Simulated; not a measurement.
# CuO4Ho2ZnSr2N2, PBE: a self-consistent calculation at fixed positions

Program: an electronic-structure code (development build), plane waves with its own PAW datasets. The cell is a stack of two films. It was generated, and needn't be a real material.

## Input

Lengths are in Å, energies in eV and positions fractional. Keys for the starting density, mixing and convergence are left out.

```yaml
crystal:
  lattice:
    - [3.856689, 0.014307, -0.028874]
    - [-0.014307, -3.838172, -0.008427]
    - [-0.09993, 0.029166, 13.393851]
  atoms:
    - { symbol: Cu, position: [0.78674, 0.309602, 0.389179] }
    - { symbol: O, position: [0.787048, 0.729788, 0.363499] }
    - { symbol: O, position: [0.325211, 0.242624, 0.409464] }
    - { symbol: O, position: [0.806789, 0.796835, 0.172549] }
    - { symbol: O, position: [0.30762, 0.310498, 0.150443] }
    - { symbol: Ho, position: [0.809, 0.335562, 0.081157] }
    - { symbol: Ho, position: [0.297228, 0.733547, 0.236215] }
    - { symbol: Zn, position: [0.876714, 0.629342, 0.928027] }
    - { symbol: Sr, position: [0.848525, 0.637321, 0.564794] }
    - { symbol: Sr, position: [0.502858, 0.164143, 0.746992] }
    - { symbol: "N", position: [0.910233, 0.629841, 0.755716] }
    - { symbol: "N", position: [0.496035, 0.084236, 0.571259] }
kpoints:
  mp_grid: { grid: [5, 5, 2], shift: [0.5, 0.5, 0.0] }
magnetization:
  spin_polarized: false
scf:
  occupations: { method: fermi_dirac }
  lower_state_search: "off"
hamiltonian:
  pseudopotentials: { kind: paw }
  xc: pbe
basis:
  ecutwfc: 420
```

## Result

- Free energy: -42704.3619 eV per cell, -3558.6968 eV per atom (its zero depends on the PAW datasets)
- Energy extrapolated to zero smearing: -42703.6645 eV per cell
- Valence electrons: 127
- k-points at the start of the run: 26
- Spin: not polarised

Electrons near each atom are the smooth valence density's integral over a sphere (radii in Å: Cu 1.40, O 0.95, Ho 1.40, Zn 1.40, Sr 1.40, N 1.02). The spheres may overlap, only waves up to 11 Å⁻¹ are summed, and the values aren't ionic charges.

| Atom | Electrons |
|---|---|
| Cu 1 | 19.68 |
| O 2 | 5.72 |
| O 3 | 5.49 |
| O 4 | 5.76 |
| O 5 | 5.81 |
| Ho 6 | 19.36 |
| Ho 7 | 19.36 |
| Zn 8 | 11.22 |
| Sr 9 | 8.29 |
| Sr 10 | 8.21 |
| N 11 | 4.59 |
| N 12 | 4.59 |

Long-wave Fourier components of the smooth valence density, as its integral over the cell times exp(-iG·r), in electrons:

| h k l | d, Å | Re | Im |
|---|---|---|---|
| 0 0 1 | 13.393 | -0.07 | -34.5 |
| 0 0 2 | 6.696 | -6.53 | -2.17 |
| 0 0 3 | 4.464 | -1.88 | -14.9 |
| 1 0 0 | 3.856 | 7.30 | 29.3 |
| 0 1 0 | 3.838 | -23.0 | -5.03 |
| 1 0 -1 | 3.721 | 12.6 | 1.50 |
| 0 1 -1 | 3.694 | -7.71 | -1.60 |
| 1 0 1 | 3.691 | 6.28 | 1.11 |
| 0 1 1 | 3.685 | -9.11 | 12.5 |
| 1 0 -2 | 3.364 | 20.5 | 19.5 |
| 0 0 4 | 3.348 | -14.4 | 6.30 |
| 0 1 -2 | 3.336 | -8.49 | -15.9 |
| 0 1 2 | 3.324 | -7.00 | -23.5 |
| 1 0 2 | 3.320 | 3.29 | 29.5 |

This state isn't known to be the ground state.
